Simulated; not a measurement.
# SiCH6, BLYP: a self-consistent calculation at fixed positions

Program: an electronic-structure code (development build), plane waves with its own PAW datasets. The system is an isolated atom, molecule or cluster in a periodic box.

## Input

Lengths are in Å, energies in eV and positions fractional. Keys for the starting density, mixing and convergence are left out.

```yaml
crystal:
  lattice:
    - [13.957903, 0.0, 0.0]
    - [0.0, 12.716999, 0.0]
    - [0.0, 0.0, 14.065096]
  atoms:
    - { symbol: Si, position: [0.52867931, 0.526130881, 0.464816503] }
    - { symbol: C, position: [0.445156714, 0.53138743, 0.563986859] }
    - { symbol: H, position: [0.499999953, 0.57491037, 0.380858272] }
    - { symbol: H, position: [0.616216854, 0.578767919, 0.495898228] }
    - { symbol: H, position: [0.561162958, 0.421232081, 0.441328874] }
    - { symbol: H, position: [0.383783146, 0.563342211, 0.527941628] }
    - { symbol: H, position: [0.431068238, 0.459017093, 0.587675547] }
    - { symbol: H, position: [0.460930794, 0.575911831, 0.619141728] }
kpoints:
  mp_grid: { grid: [1, 1, 1], shift: [0.0, 0.0, 0.0] }
magnetization:
  spin_polarized: false
scf:
  occupations: { method: gaussian, width: 0.0372 }
  lower_state_search: "off"
hamiltonian:
  pseudopotentials: { kind: paw }
  xc: blyp
basis:
  ecutwfc: 420
```

## Result

- Free energy: -987.1861 eV per cell, -123.3983 eV per atom (its zero depends on the PAW datasets)
- Energy extrapolated to zero smearing: -987.1861 eV per cell
- Valence electrons: 14
- k-points at the start of the run: 1
- Spin: not polarised

Electrons near each atom are the smooth valence density's integral over a sphere (radii in Å: Si 1.40, C 1.06, H 0.66). The spheres may overlap, only waves up to 11 Å⁻¹ are summed, and the values aren't ionic charges.

| Atom | Electrons |
|---|---|
| Si 1 | 4.39 |
| C 2 | 4.80 |
| H 3 | 0.79 |
| H 4 | 0.76 |
| H 5 | 0.76 |
| H 6 | 0.89 |
| H 7 | 0.99 |
| H 8 | 1.01 |

Long-wave Fourier components of the smooth valence density, as its integral over the cell times exp(-iG·r), in electrons:

| h k l | d, Å | Re | Im |
|---|---|---|---|
| 0 0 1 | 14.065 | -12.4 | 0.97 |
| 1 0 0 | 13.958 | -12.6 | -0.84 |
| 0 1 0 | 12.717 | -12.8 | 2.39 |
| 1 0 1 | 9.907 | 12.4 | -0.17 |
| 1 0 -1 | 9.907 | 9.81 | 1.46 |
| 0 1 1 | 9.433 | 11.1 | -3.06 |
| 0 1 -1 | 9.433 | 11.6 | -1.09 |
| 1 1 0 | 9.400 | 11.7 | -1.21 |
| 1 -1 0 | 9.400 | 11.2 | 2.97 |
| 1 1 1 | 7.816 | -11.3 | 2.05 |
| 1 1 -1 | 7.816 | -9.39 | 0.14 |
| 1 -1 1 | 7.816 | -11.4 | -1.77 |
| 1 -1 -1 | 7.816 | -8.55 | -3.20 |
| 0 0 2 | 7.032 | 8.44 | -1.70 |

This state isn't known to be the ground state.
